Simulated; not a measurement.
# SnHgPb2Se4, PBE with spin-orbit coupling: a self-consistent calculation at fixed positions

Program: an electronic-structure code (development build), plane waves with its own PAW datasets. The cell is a known structure type with other elements put in, at an estimated volume. It was generated, and needn't be a real material.

## Input

Lengths are in Å, energies in eV and positions fractional. Keys for the starting density, mixing and convergence are left out.

```yaml
crystal:
  lattice:
    - [-3.921885, 3.921885, 3.378234]
    - [3.921885, -3.921885, 3.378234]
    - [3.921885, 3.921885, -3.378234]
  atoms:
    - { symbol: Sn, position: [0.5, 0.5, 0.0] }
    - { symbol: Hg, position: [0.0, 0.0, 0.0] }
    - { symbol: Pb, position: [0.5, 0.0, 0.5] }
    - { symbol: Pb, position: [0.0, 0.5, 0.5] }
    - { symbol: Se, position: [0.5641, 0.5641, 0.6556] }
    - { symbol: Se, position: [0.4359, 0.0915, 0.0] }
    - { symbol: Se, position: [0.9085, 0.9085, 0.3444] }
    - { symbol: Se, position: [0.0915, 0.4359, 0.0] }
kpoints:
  mp_grid: { grid: [4, 4, 3], shift: [0.0, 0.0, 0.5] }
magnetization:
  noncollinear: true
  spin_orbit: true
scf:
  occupations: { method: fermi_dirac }
hamiltonian:
  pseudopotentials: { kind: paw_fr }
  xc: pbe
basis:
  ecutwfc: 420
```

## Result

- Free energy: -65648.6136 eV per cell, -8206.0767 eV per atom (its zero depends on the PAW datasets)
- Energy extrapolated to zero smearing: -65648.5698 eV per cell
- Valence electrons: 126
- k-points at the start of the run: 17
- Spin: spinor wavefunctions, with every site's spin moment under 0.01 μB

Electrons near each atom are the smooth valence density's integral over a sphere (radii in Å: Sn 1.40, Hg 1.40, Pb 1.40, Se 1.40). The spheres may overlap, only waves up to 11 Å⁻¹ are summed, and the values aren't ionic charges.

| Atom | Electrons |
|---|---|
| Sn 1 | 12.46 |
| Hg 2 | 18.72 |
| Pb 3 | 11.88 |
| Pb 4 | 11.88 |
| Se 5 | 15.06 |
| Se 6 | 15.06 |
| Se 7 | 15.06 |
| Se 8 | 15.06 |

Long-wave Fourier components of the smooth valence density, as its integral over the cell times exp(-iG·r), in electrons:

| h k l | d, Å | Re | Im |
|---|---|---|---|
| 0 0 1 | 5.546 | 18.5 | 0.00 |
| 1 -1 0 | 5.546 | 18.5 | 0.00 |
| 0 1 0 | 5.119 | 3.34 | 0.00 |
| 0 1 -1 | 5.119 | 3.34 | 0.00 |
| 1 0 0 | 5.119 | 3.34 | 0.00 |
| 1 0 -1 | 5.119 | 3.34 | 0.00 |
| 1 -1 1 | 3.922 | 15.4 | 0.00 |
| 1 -1 -1 | 3.922 | 15.4 | 0.00 |
| 1 1 -1 | 3.378 | -7.11 | 0.00 |
| 1 -2 0 | 3.113 | 5.51 | -32.5 |
| 1 -2 1 | 3.113 | 5.52 | -32.5 |
| 2 -1 0 | 3.113 | 5.51 | 32.5 |
| 0 1 1 | 3.113 | 5.52 | -32.5 |
| 0 1 -2 | 3.113 | 5.52 | -32.5 |

This state isn't known to be the ground state.
